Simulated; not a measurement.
# Bi2O6Al2, r2SCAN: a self-consistent calculation at fixed positions

Program: an electronic-structure code (development build), plane waves with its own PAW datasets. The cell is strained, with displaced atoms. It was generated, and needn't be a real material.

## Input

Lengths are in Å, energies in eV and positions fractional. Keys for the starting density, mixing and convergence are left out.

```yaml
crystal:
  lattice:
    - [2.736584, 4.775911, -0.006142]
    - [-2.798936, 4.81191, 0.003247]
    - [0.012986, -3.197328, 4.602876]
  atoms:
    - { symbol: Bi, position: [0.998801, 0.977092, 0.977234] }
    - { symbol: Bi, position: [0.493006, 0.470393, 0.493085] }
    - { symbol: O, position: [0.494729, 0.481326, 0.917001] }
    - { symbol: O, position: [0.971496, 0.495168, 0.899113] }
    - { symbol: O, position: [0.417932, 0.955482, 0.852916] }
    - { symbol: O, position: [0.485898, 0.897201, 0.340734] }
    - { symbol: O, position: [0.932318, 0.962742, 0.316953] }
    - { symbol: O, position: [0.985971, 0.492606, 0.422947] }
    - { symbol: Al, position: [0.216889, 0.212218, 0.669688] }
    - { symbol: Al, position: [0.742341, 0.731994, 0.171581] }
kpoints:
  mp_grid: { grid: [4, 4, 4], shift: [0.5, 0.5, 0.0] }
magnetization:
  spin_polarized: false
scf:
  occupations: { method: cold, width: 0.0123 }
  lower_state_search: "off"
hamiltonian:
  pseudopotentials: { kind: paw }
  xc: r2scan
basis:
  ecutwfc: 500
```

## Result

- Free energy: -29318.8708 eV per cell, -2931.8871 eV per atom (its zero depends on the PAW datasets)
- Energy extrapolated to zero smearing: -29318.8708 eV per cell
- Valence electrons: 72
- k-points at the start of the run: 32
- Spin: not polarised

Electrons near each atom are the smooth valence density's integral over a sphere (radii in Å: Bi 1.40, O 0.95, Al 1.40). The spheres may overlap, only waves up to 11 Å⁻¹ are summed, and the values aren't ionic charges.

| Atom | Electrons |
|---|---|
| Bi 1 | 12.52 |
| Bi 2 | 12.47 |
| O 3 | 5.69 |
| O 4 | 5.75 |
| O 5 | 5.77 |
| O 6 | 5.76 |
| O 7 | 5.85 |
| O 8 | 5.69 |
| Al 9 | 3.05 |
| Al 10 | 4.38 |

Long-wave Fourier components of the smooth valence density, as the integral over the cell of the density times exp(-iG·r), in electrons:

| h k l | d, Å | Re | Im |
|---|---|---|---|
| 0 0 1 | 4.602 | 2.31 | -0.76 |
| 0 1 0 | 4.555 | -1.20 | 4.57 |
| 1 1 -1 | 4.529 | 0.15 | -1.67 |
| 1 0 0 | 4.501 | 0.30 | 0.02 |
| 0 1 -1 | 3.947 | 9.49 | 7.51 |
| 1 1 0 | 3.936 | 8.88 | -1.84 |
| 1 0 -1 | 3.928 | 7.52 | 2.85 |
| 0 1 1 | 2.810 | 12.5 | -3.57 |
| 1 1 -2 | 2.802 | 8.77 | 6.82 |
| 1 0 1 | 2.791 | 12.0 | -4.15 |
| 1 2 -1 | 2.783 | 5.61 | 6.44 |
| 1 -1 0 | 2.768 | 6.81 | -1.10 |
| 2 1 -1 | 2.752 | 5.93 | 5.73 |
| 0 1 -2 | 2.393 | -6.99 | -2.75 |

This state isn't known to be the ground state.
